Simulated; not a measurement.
# Pr4Sb4Au4, PBE: a self-consistent calculation at fixed positions

Program: an electronic-structure code (development build), plane waves with its own PAW datasets. The cell is a known structure type with other elements put in, then strained and with its atoms displaced. It was generated, and needn't be a real material.

## Input

Lengths are in Å, energies in eV and positions fractional. Keys for the starting density, mixing and convergence are left out.

```yaml
crystal:
  lattice:
    - [2.312647, 3.915142, 0.083869]
    - [-4.637121, 0.006822, -0.066647]
    - [0.239774, 0.209981, 16.677064]
  atoms:
    - { symbol: Pr, position: [0.961686, 0.929833, 0.999721] }
    - { symbol: Pr, position: [0.97528, 0.006903, 0.499314] }
    - { symbol: Sb, position: [0.697838, 0.381415, 0.079724] }
    - { symbol: Sb, position: [0.282626, 0.606539, 0.621856] }
    - { symbol: Sb, position: [0.669173, 0.262833, 0.402375] }
    - { symbol: Sb, position: [0.407054, 0.749255, 0.892291] }
    - { symbol: Au, position: [0.789155, 0.354527, 0.67491] }
    - { symbol: Au, position: [0.368129, 0.658077, 0.136534] }
    - { symbol: Au, position: [0.628245, 0.315568, 0.84568] }
    - { symbol: Au, position: [0.334803, 0.654663, 0.340857] }
    - { symbol: Pr, position: [0.993284, 0.067141, 0.261148] }
    - { symbol: Pr, position: [0.943627, 0.934128, 0.732081] }
kpoints:
  mp_grid: { grid: [5, 5, 1], shift: [0.0, 0.5, 0.0] }
magnetization:
  spin_polarized: false
scf:
  occupations: { method: gaussian, width: 0.0161 }
  lower_state_search: "off"
hamiltonian:
  pseudopotentials: { kind: paw }
  xc: pbe
basis:
  ecutwfc: 420
```

## Result

- Free energy: -106272.4376 eV per cell, -8856.0365 eV per atom (its zero depends on the PAW datasets)
- Energy extrapolated to zero smearing: -106272.4300 eV per cell
- Valence electrons: 188
- k-points at the start of the run: 13
- Spin: not polarised

Electrons near each atom are the smooth valence density's integral over a sphere (radii in Å: Pr 1.40, Sb 1.40, Au 1.40). The spheres may overlap, only waves up to 11 Å⁻¹ are summed, and the values aren't ionic charges.

| Atom | Electrons |
|---|---|
| Pr 1 | 10.64 |
| Pr 2 | 10.46 |
| Sb 3 | 13.40 |
| Sb 4 | 13.82 |
| Sb 5 | 13.35 |
| Sb 6 | 13.37 |
| Au 7 | 18.56 |
| Au 8 | 17.90 |
| Au 9 | 18.01 |
| Au 10 | 18.02 |
| Pr 11 | 10.45 |
| Pr 12 | 10.66 |

Long-wave Fourier components of the smooth valence density, as the integral over the cell of the density times exp(-iG·r), in electrons:

| h k l | d, Å | Re | Im |
|---|---|---|---|
| 0 0 1 | 16.668 | 3.64 | 5.99 |
| 0 0 2 | 8.334 | -10.7 | 1.02 |
| 0 0 3 | 5.556 | 15.0 | -13.6 |
| 0 0 4 | 4.167 | -42.1 | -0.62 |
| 0 1 0 | 3.996 | -18.9 | 1.86 |
| 1 -1 0 | 3.983 | -22.6 | 13.9 |
| 1 0 0 | 3.918 | -13.3 | 10.4 |
| 1 -1 1 | 3.908 | 25.3 | -17.0 |
| 0 1 -1 | 3.896 | -14.5 | 10.1 |
| 0 1 1 | 3.875 | 10.1 | 7.33 |
| 1 -1 -1 | 3.842 | -15.5 | -2.39 |
| 1 0 1 | 3.836 | -34.6 | 9.16 |
| 1 0 -1 | 3.792 | 4.65 | -1.44 |
| 1 -1 2 | 3.648 | 13.1 | -9.73 |

This state isn't known to be the ground state. Spin polarisation was switched off, and a magnetic state may lie much lower.
